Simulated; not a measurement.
# MgS, PBE: a self-consistent calculation at fixed positions

Program: an electronic-structure code (development build), plane waves with its own PAW datasets. The cell is a known structure type with other elements put in, then strained and with its atoms displaced. It was generated, and needn't be a real material.

## Input

Lengths are in Å, energies in eV and positions fractional. Keys for the starting density, mixing and convergence are left out.

```yaml
crystal:
  lattice:
    - [0.016274, 2.663558, 2.750301]
    - [2.673861, 0.043817, 2.722759]
    - [2.710187, 2.672341, 0.007491]
  atoms:
    - { symbol: Mg, position: [0.980596, 0.021482, 0.011012] }
    - { symbol: S, position: [0.501312, 0.52057, 0.52059] }
kpoints:
  mp_grid: { grid: [6, 6, 6], shift: [0.5, 0.0, 0.5] }
magnetization:
  spin_polarized: false
scf:
  occupations: { method: fermi_dirac }
  lower_state_search: "off"
hamiltonian:
  pseudopotentials: { kind: paw }
  xc: pbe
basis:
  ecutwfc: 420
```

## Result

- Free energy: -2828.6821 eV per cell, -1414.3410 eV per atom (its zero depends on the PAW datasets)
- Energy extrapolated to zero smearing: -2828.6821 eV per cell
- Valence electrons: 16
- k-points at the start of the run: 108
- Spin: not polarised

Electrons near each atom are the smooth valence density's integral over a sphere (radii in Å: Mg 1.40, S 1.32). The spheres may overlap, only waves up to 11 Å⁻¹ are summed, and the values aren't ionic charges.

| Atom | Electrons |
|---|---|
| Mg 1 | 8.84 |
| S 2 | 5.39 |

Long-wave Fourier components of the smooth valence density, as its integral over the cell times exp(-iG·r), in electrons:

| h k l | d, Å | Re | Im |
|---|---|---|---|
| 1 1 1 | 3.129 | 4.35 | 0.20 |
| 0 0 1 | 3.117 | 4.29 | -0.11 |
| 1 0 0 | 3.103 | 4.24 | 0.91 |
| 0 1 0 | 3.061 | 4.28 | -0.60 |
| 1 1 0 | 2.732 | 8.96 | -0.39 |
| 0 1 1 | 2.683 | 8.62 | -1.90 |
| 1 0 1 | 2.646 | 8.68 | 0.07 |
| 1 0 -1 | 1.922 | 6.13 | 1.14 |
| 2 1 1 | 1.913 | 6.17 | 0.06 |
| 1 2 1 | 1.907 | 6.01 | -1.43 |
| 1 1 2 | 1.903 | 6.05 | -1.06 |
| 0 1 -1 | 1.888 | 6.09 | -0.36 |
| 1 -1 0 | 1.865 | 5.83 | 1.46 |
| 2 1 0 | 1.647 | 4.86 | 0.57 |

This state isn't known to be the ground state.
